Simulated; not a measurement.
# Yb2As2, PBEsol: a self-consistent calculation at fixed positions

Program: an electronic-structure code (development build), plane waves with its own PAW datasets. The cell is a slab in vacuum. It was generated, and needn't be a real material.

## Input

Lengths are in Å, energies in eV and positions fractional. Keys for the starting density, mixing and convergence are left out.

```yaml
crystal:
  lattice:
    - [5.729671, 0.0, 0.0]
    - [0.000755, -4.051927, 0.0]
    - [0.0, 0.0, 16.014325]
  atoms:
    - { symbol: Yb, position: [0.265436, 0.324573, 0.036406] }
    - { symbol: Yb, position: [0.756782, 0.830016, 0.195455] }
    - { symbol: As, position: [0.764166, 0.261189, 0.074101] }
    - { symbol: As, position: [0.242601, 0.723125, 0.182601] }
kpoints:
  mp_grid: { grid: [3, 5, 1], shift: [0.5, 0.0, 0.0] }
magnetization:
  spin_polarized: false
scf:
  occupations: { method: fermi_dirac }
  lower_state_search: "off"
hamiltonian:
  pseudopotentials: { kind: paw }
  xc: pbesol
basis:
  ecutwfc: 420
```

## Result

- Free energy: -36979.5878 eV per cell, -9244.8969 eV per atom (its zero depends on the PAW datasets)
- Energy extrapolated to zero smearing: -36979.4443 eV per cell
- Valence electrons: 78
- k-points at the start of the run: 8
- Spin: not polarised

Electrons near each atom are the smooth valence density's integral over a sphere (radii in Å: Yb 1.40, As 1.40). The spheres may overlap, only waves up to 11 Å⁻¹ are summed, and the values aren't ionic charges.

| Atom | Electrons |
|---|---|
| Yb 1 | 21.97 |
| Yb 2 | 22.06 |
| As 3 | 14.04 |
| As 4 | 13.91 |

Long-wave Fourier components of the smooth valence density, as its integral over the cell times exp(-iG·r), in electrons:

| h k l | d, Å | Re | Im |
|---|---|---|---|
| 0 0 1 | 16.014 | 50.2 | -47.7 |
| 0 0 2 | 8.007 | 1.85 | -46.2 |
| 1 0 0 | 5.730 | 0.69 | 0.11 |
| 1 0 1 | 5.395 | 8.15 | -7.98 |
| 1 0 -1 | 5.395 | -8.83 | -5.07 |
| 0 0 3 | 5.338 | -12.1 | -11.7 |
| 1 0 2 | 4.660 | 2.39 | -18.1 |
| 1 0 -2 | 4.660 | -6.58 | -16.0 |
| 0 1 0 | 4.052 | -2.27 | -0.46 |
| 0 0 4 | 4.004 | 10.3 | 3.88 |
| 0 1 1 | 3.928 | 10.2 | -20.8 |
| 0 1 -1 | 3.928 | -23.7 | -12.1 |
| 1 0 3 | 3.906 | -8.95 | -16.5 |
| 1 0 -3 | 3.906 | 4.13 | -18.0 |

This state isn't known to be the ground state.
